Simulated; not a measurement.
# Ba2Ti2O6, PBE +U: a self-consistent calculation at fixed positions

Program: an electronic-structure code (development build), plane waves with its own PAW datasets. The cell matches entry 9014492 of the Crystallography Open Database, at 0.976 times its volume per atom.

## Input

Lengths are in Å, energies in eV and positions fractional. Keys for the starting density, mixing and convergence are left out.

```yaml
crystal:
  lattice:
    - [-3.95039226, 0.0, 0.0]
    - [0.0, -5.62832703, 5.64826348]
    - [0.0, 2.81416351, 2.82413174]
  atoms:
    - { symbol: Ba, position: [0.0, 0.0, 0.0] }
    - { symbol: Ba, position: [0.0, 0.5, 0.0] }
    - { symbol: Ti, position: [0.5, 0.2585, 0.517] }
    - { symbol: Ti, position: [0.5, 0.7585, 0.517] }
    - { symbol: O, position: [0.0, 0.2445, 0.489] }
    - { symbol: O, position: [0.0, 0.7445, 0.489] }
    - { symbol: O, position: [0.5, 0.496165, 0.50453] }
    - { symbol: O, position: [0.5, 0.996165, 0.50453] }
    - { symbol: O, position: [0.5, 0.252265, 0.99233] }
    - { symbol: O, position: [0.5, 0.752265, 0.99233] }
kpoints:
  mp_grid: { grid: [5, 3, 5], shift: [0.0, 0.5, 0.5] }
magnetization:
  spin_polarized: true
scf:
  occupations: { method: fermi_dirac }
hamiltonian:
  pseudopotentials: { kind: paw }
  xc: pbe
  hubbard:
    projectors: all-electron-ortho-atomic
    sites: [{ species: Ti, l: d, u_eff: 1.69 }]
basis:
  ecutwfc: 420
```

## Result

- Free energy: -20316.0451 eV per cell, -2031.6045 eV per atom (its zero depends on the PAW datasets)
- Energy extrapolated to zero smearing: -20316.0451 eV per cell
- Valence electrons: 80
- k-points at the start of the run: 24
- Spin: collinear, with every site's spin moment under 0.01 μB

Electrons near each atom are the smooth valence density's integral over a sphere (radii in Å: Ba 1.40, Ti 1.40, O 0.95). The spheres may overlap, only waves up to 11 Å⁻¹ are summed, and the values aren't ionic charges.

| Atom | Electrons |
|---|---|
| Ba 1 | 7.47 |
| Ba 2 | 7.47 |
| Ti 3 | 11.85 |
| Ti 4 | 11.85 |
| O 5 | 5.73 |
| O 6 | 5.73 |
| O 7 | 5.73 |
| O 8 | 5.73 |
| O 9 | 5.73 |
| O 10 | 5.73 |

Long-wave Fourier components of the smooth valence density, as its integral over the cell times exp(-iG·r), in electrons:

| h k l | d, Å | Re | Im |
|---|---|---|---|
| 0 2 0 | 3.987 | -16.9 | 1.95 |
| 0 0 1 | 3.987 | -16.9 | 1.95 |
| 1 0 0 | 3.950 | -17.0 | 0.00 |
| 0 2 1 | 2.824 | 10.6 | -2.11 |
| 0 2 -1 | 2.814 | 11.0 | 0.00 |
| 1 2 0 | 2.806 | 10.8 | -2.75 |
| 1 -2 0 | 2.806 | 10.8 | 2.75 |
| 1 0 1 | 2.806 | 10.8 | -2.75 |
| 1 0 -1 | 2.806 | 10.8 | 2.75 |
| 1 2 1 | 2.297 | 14.2 | 3.73 |
| 1 -2 -1 | 2.297 | 14.2 | -3.73 |
| 1 2 -1 | 2.292 | 13.9 | 0.00 |
| 1 -2 1 | 2.292 | 13.9 | 0.00 |
| 0 4 0 | 1.993 | 29.2 | -0.89 |

This state isn't known to be the ground state.
